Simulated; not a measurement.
# BP, r2SCAN: a self-consistent calculation at fixed positions

Program: an electronic-structure code (development build), plane waves with its own PAW datasets. The cell is a known structure type with other elements put in, at an estimated volume. It was generated, and needn't be a real material.

## Input

Lengths are in Å, energies in eV and positions fractional. Keys for the starting density, mixing and convergence are left out.

```yaml
crystal:
  lattice:
    - [0.0, 2.363096, 2.363096]
    - [2.363096, 0.0, 2.363096]
    - [2.363096, 2.363096, 0.0]
  atoms:
    - { symbol: B, position: [0.0, 0.0, 0.0] }
    - { symbol: P, position: [0.25, 0.25, 0.25] }
kpoints:
  mp_grid: { grid: [7, 7, 7], shift: [0.0, 0.0, 0.0] }
magnetization:
  spin_polarized: false
scf:
  occupations: { method: fermi_dirac, width: 0.0716 }
  lower_state_search: "off"
hamiltonian:
  pseudopotentials: { kind: paw }
  xc: r2scan
basis:
  ecutwfc: 500
```

## Result

- Free energy: -916.5089 eV per cell, -458.2545 eV per atom (its zero depends on the PAW datasets)
- Energy extrapolated to zero smearing: -916.5089 eV per cell
- Valence electrons: 8
- k-points at the start of the run: 20
- Spin: not polarised

Electrons near each atom are the smooth valence density's integral over a sphere (radii in Å: B 1.15, P 1.39). The spheres may overlap, only waves up to 11 Å⁻¹ are summed, and the values aren't ionic charges.

| Atom | Electrons |
|---|---|
| B 1 | 2.99 |
| P 2 | 4.93 |

Long-wave Fourier components of the smooth valence density, as its integral over the cell times exp(-iG·r), in electrons:

| h k l | d, Å | Re | Im |
|---|---|---|---|
| 0 0 1 | 2.729 | 1.22 | -1.40 |
| 0 1 0 | 2.729 | 1.22 | -1.40 |
| 1 0 0 | 2.729 | 1.22 | -1.40 |
| 1 1 1 | 2.729 | 1.22 | 1.40 |
| 0 1 1 | 2.363 | -0.04 | 0.00 |
| 1 0 1 | 2.363 | -0.04 | 0.00 |
| 1 1 0 | 2.363 | -0.04 | 0.00 |
| 1 1 2 | 1.671 | 0.08 | 0.00 |
| 1 2 1 | 1.671 | 0.08 | 0.00 |
| 1 -1 0 | 1.671 | 0.08 | 0.00 |
| 2 1 1 | 1.671 | 0.08 | 0.00 |
| 0 1 -1 | 1.671 | 0.08 | 0.00 |
| 1 0 -1 | 1.671 | 0.08 | 0.00 |
| 0 1 2 | 1.425 | -0.09 | -0.27 |

This state isn't known to be the ground state.
